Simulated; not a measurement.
# Ga2I6, a composed functional: a self-consistent calculation at fixed positions

Program: an electronic-structure code (development build), plane waves with its own PAW datasets. The cell is a known structure type with other elements put in, at an estimated volume, with no exact symmetry. It was generated, and needn't be a real material.

## Input

Lengths are in Å, energies in eV and positions fractional. Keys for the starting density, mixing and convergence are left out.

```yaml
crystal:
  lattice:
    - [6.76179029, -0.03322182, 0.00302422]
    - [-0.03322182, 6.60461889, 0.01803879]
    - [0.00302422, 0.01803879, 6.76374995]
  atoms:
    - { symbol: Ga, position: [0.012885, 0.973783, 0.973538] }
    - { symbol: Ga, position: [0.489175, 0.516739, 0.48475] }
    - { symbol: I, position: [0.227612, 0.009388, 0.51072] }
    - { symbol: I, position: [0.499651, 0.739533, 0.001618] }
    - { symbol: I, position: [0.749602, 0.978634, 0.49294] }
    - { symbol: I, position: [0.511992, 0.253424, 0.987063] }
    - { symbol: I, position: [0.027624, 0.520541, 0.780028] }
    - { symbol: I, position: [0.995643, 0.503183, 0.242848] }
kpoints:
  mp_grid: { grid: [3, 3, 3], shift: [0.0, 0.5, 0.5] }
magnetization:
  spin_polarized: false
scf:
  occupations: { method: fermi_dirac }
  lower_state_search: "off"
hamiltonian:
  pseudopotentials: { kind: paw }
  xc: { exchange: { slater: 0.45, b88: 0.55 }, correlation: lda }
basis:
  ecutwfc: 420
```

## Result

- Free energy: -52472.8272 eV per cell, -6559.1034 eV per atom (its zero depends on the PAW datasets)
- Energy extrapolated to zero smearing: -52472.7514 eV per cell
- Valence electrons: 128
- k-points at the start of the run: 14
- Spin: not polarised

Electrons near each atom are the smooth valence density's integral over a sphere (radii in Å: Ga 1.40, I 1.40). The spheres may overlap, only waves up to 11 Å⁻¹ are summed, and the values aren't ionic charges.

| Atom | Electrons |
|---|---|
| Ga 1 | 11.44 |
| Ga 2 | 11.41 |
| I 3 | 15.00 |
| I 4 | 15.00 |
| I 5 | 14.99 |
| I 6 | 14.98 |
| I 7 | 14.99 |
| I 8 | 14.99 |

Long-wave Fourier components of the smooth valence density, as its integral over the cell times exp(-iG·r), in electrons:

| h k l | d, Å | Re | Im |
|---|---|---|---|
| 0 0 1 | 6.764 | 3.36 | 1.97 |
| 1 0 0 | 6.761 | 1.89 | -2.68 |
| 0 1 0 | 6.604 | -1.35 | 6.45 |
| 1 0 1 | 4.784 | -0.13 | 1.85 |
| 1 0 -1 | 4.780 | -8.44 | -1.28 |
| 1 -1 0 | 4.748 | -1.19 | -0.67 |
| 0 1 1 | 4.738 | -10.1 | 3.38 |
| 0 1 -1 | 4.713 | -9.59 | -3.46 |
| 1 1 0 | 4.701 | -3.24 | 4.29 |
| 1 -1 -1 | 3.892 | -8.88 | -5.13 |
| 1 -1 1 | 3.880 | -5.02 | -3.31 |
| 1 1 1 | 3.869 | -3.73 | 3.55 |
| 1 1 -1 | 3.852 | 3.40 | 0.20 |
| 0 0 2 | 3.382 | 40.6 | 9.10 |

This state isn't known to be the ground state.
